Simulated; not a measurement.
# Rb4Co4Te4, r2SCAN: a self-consistent calculation at fixed positions

Program: an electronic-structure code (development build), plane waves with its own PAW datasets. The cell is a known structure type with other elements put in, at an estimated volume. It was generated, and needn't be a real material.

## Input

Lengths are in Å, energies in eV and positions fractional. Keys for the starting density, mixing and convergence are left out.

```yaml
crystal:
  lattice:
    - [6.400603, 0.0, 0.0]
    - [0.0, 4.331875, 0.0]
    - [0.0, 0.0, 13.23964]
  atoms:
    - { symbol: Rb, position: [0.37413, 0.25, 0.65349] }
    - { symbol: Rb, position: [0.12587, 0.75, 0.15349] }
    - { symbol: Rb, position: [0.87413, 0.25, 0.84651] }
    - { symbol: Rb, position: [0.62587, 0.75, 0.34651] }
    - { symbol: Co, position: [0.92535, 0.25, 0.53337] }
    - { symbol: Co, position: [0.57465, 0.75, 0.03337] }
    - { symbol: Co, position: [0.42535, 0.25, 0.96663] }
    - { symbol: Co, position: [0.07465, 0.75, 0.46663] }
    - { symbol: Te, position: [0.17383, 0.25, 0.3779] }
    - { symbol: Te, position: [0.32617, 0.75, 0.8779] }
    - { symbol: Te, position: [0.67383, 0.25, 0.1221] }
    - { symbol: Te, position: [0.82617, 0.75, 0.6221] }
kpoints:
  mp_grid: { grid: [3, 4, 2], shift: [0.0, 0.5, 0.5] }
magnetization:
  spin_polarized: false
scf:
  occupations: { method: fermi_dirac }
  lower_state_search: "off"
hamiltonian:
  pseudopotentials: { kind: paw }
  xc: r2scan
basis:
  ecutwfc: 500
```

## Result

- Free energy: -61619.9319 eV per cell, -5134.9943 eV per atom (its zero depends on the PAW datasets)
- Energy extrapolated to zero smearing: -61619.6078 eV per cell
- Valence electrons: 168
- k-points at the start of the run: 4
- Spin: not polarised

Electrons near each atom are the smooth valence density's integral over a sphere (radii in Å: Rb 1.40, Co 1.39, Te 1.40). The spheres may overlap, only waves up to 11 Å⁻¹ are summed, and the values aren't ionic charges.

| Atom | Electrons |
|---|---|
| Rb 1 | 7.47 |
| Rb 2 | 7.47 |
| Rb 3 | 7.47 |
| Rb 4 | 7.47 |
| Co 5 | 16.62 |
| Co 6 | 16.62 |
| Co 7 | 16.62 |
| Co 8 | 16.62 |
| Te 9 | 14.23 |
| Te 10 | 14.23 |
| Te 11 | 14.23 |
| Te 12 | 14.23 |

Long-wave Fourier components of the smooth valence density, as its integral over the cell times exp(-iG·r), in electrons:

| h k l | d, Å | Re | Im |
|---|---|---|---|
| 0 0 2 | 6.620 | 49.8 | 0.00 |
| 1 0 1 | 5.763 | -61.2 | 0.00 |
| 1 0 -1 | 5.763 | -61.2 | 0.00 |
| 1 0 2 | 4.601 | 38.8 | 0.00 |
| 1 0 -2 | 4.601 | -38.8 | 0.00 |
| 0 1 1 | 4.117 | -2.13 | 0.00 |
| 0 1 -1 | 4.117 | 2.13 | 0.00 |
| 1 0 3 | 3.633 | -40.1 | 0.00 |
| 1 0 -3 | 3.633 | -40.1 | 0.00 |
| 1 1 1 | 3.463 | 11.1 | 0.00 |
| 1 1 -1 | 3.463 | 11.1 | 0.00 |
| 1 -1 1 | 3.463 | -11.1 | 0.00 |
| 1 -1 -1 | 3.463 | -11.1 | 0.00 |
| 0 0 4 | 3.310 | -19.4 | 0.00 |

This state isn't known to be the ground state.
